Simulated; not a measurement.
# Sr2Li4N6Sb2, r2SCAN: a self-consistent calculation at fixed positions

Program: an electronic-structure code (development build), plane waves with its own PAW datasets. The cell is a crystal's, with a point defect. It was generated, and needn't be a real material.

## Input

Lengths are in Å, energies in eV and positions fractional. Keys for the starting density, mixing and convergence are left out.

```yaml
crystal:
  lattice:
    - [3.114273, 5.168363, 0.025148]
    - [3.273489, -5.265916, -0.041393]
    - [0.163301, -0.044149, -6.514413]
  atoms:
    - { symbol: Sr, position: [0.98711, 0.996917, 0.000613] }
    - { symbol: Li, position: [0.540094, 0.181156, 0.880924] }
    - { symbol: Li, position: [0.822321, 0.461105, 0.109009] }
    - { symbol: Li, position: [0.458021, 0.818469, 0.115231] }
    - { symbol: Li, position: [0.179216, 0.535456, 0.889219] }
    - { symbol: Sr, position: [0.184864, 0.80294, 0.510658] }
    - { symbol: "N", position: [0.541845, 0.86109, 0.803812] }
    - { symbol: "N", position: [0.137723, 0.452156, 0.200011] }
    - { symbol: "N", position: [0.443288, 0.133291, 0.196107] }
    - { symbol: "N", position: [0.865636, 0.546109, 0.794326] }
    - { symbol: "N", position: [0.296096, 0.29975, 0.625238] }
    - { symbol: "N", position: [0.702437, 0.696971, 0.367194] }
    - { symbol: Sb, position: [0.609278, 0.610594, 0.672524] }
    - { symbol: Sb, position: [0.384932, 0.391553, 0.324016] }
kpoints:
  mp_grid: { grid: [4, 3, 3], shift: [0.5, 0.5, 0.5] }
magnetization:
  spin_polarized: false
scf:
  occupations: { method: fermi_dirac, width: 0.0506 }
  lower_state_search: "off"
hamiltonian:
  pseudopotentials: { kind: paw }
  xc: r2scan
basis:
  ecutwfc: 500
```

## Result

- Free energy: -23241.7591 eV per cell, -1660.1257 eV per atom (its zero depends on the PAW datasets)
- Energy extrapolated to zero smearing: -23241.7591 eV per cell
- Valence electrons: 92
- k-points at the start of the run: 18
- Spin: not polarised

Electrons near each atom are the smooth valence density's integral over a sphere (radii in Å: Sr 1.40, Li 1.40, N 1.02, Sb 1.40). The spheres may overlap, only waves up to 11 Å⁻¹ are summed, and the values aren't ionic charges.

| Atom | Electrons |
|---|---|
| Sr 1 | 8.01 |
| Li 2 | 3.06 |
| Li 3 | 3.11 |
| Li 4 | 3.15 |
| Li 5 | 3.22 |
| Sr 6 | 8.04 |
| N 7 | 4.83 |
| N 8 | 4.93 |
| N 9 | 4.83 |
| N 10 | 4.90 |
| N 11 | 4.89 |
| N 12 | 4.90 |
| Sb 13 | 13.87 |
| Sb 14 | 13.98 |

Long-wave Fourier components of the smooth valence density, as its integral over the cell times exp(-iG·r), in electrons:

| h k l | d, Å | Re | Im |
|---|---|---|---|
| 0 0 1 | 6.514 | -4.69 | 0.32 |
| 0 1 0 | 5.519 | -17.5 | 7.26 |
| 1 0 0 | 5.373 | -16.2 | -6.99 |
| 1 -1 0 | 5.215 | 21.3 | -3.88 |
| 0 1 1 | 4.275 | -2.13 | -5.71 |
| 1 0 1 | 4.179 | -2.97 | 6.07 |
| 0 1 -1 | 4.149 | 24.6 | -5.96 |
| 1 0 -1 | 4.112 | 23.3 | 5.97 |
| 1 -1 -1 | 4.096 | -11.7 | 5.39 |
| 1 -1 1 | 4.046 | -10.5 | 3.54 |
| 0 0 2 | 3.257 | -12.2 | -1.19 |
| 1 1 0 | 3.192 | -7.17 | 0.46 |
| 1 -2 0 | 3.093 | -7.21 | 2.02 |
| 2 -1 0 | 3.015 | -6.45 | 1.98 |

This state isn't known to be the ground state.
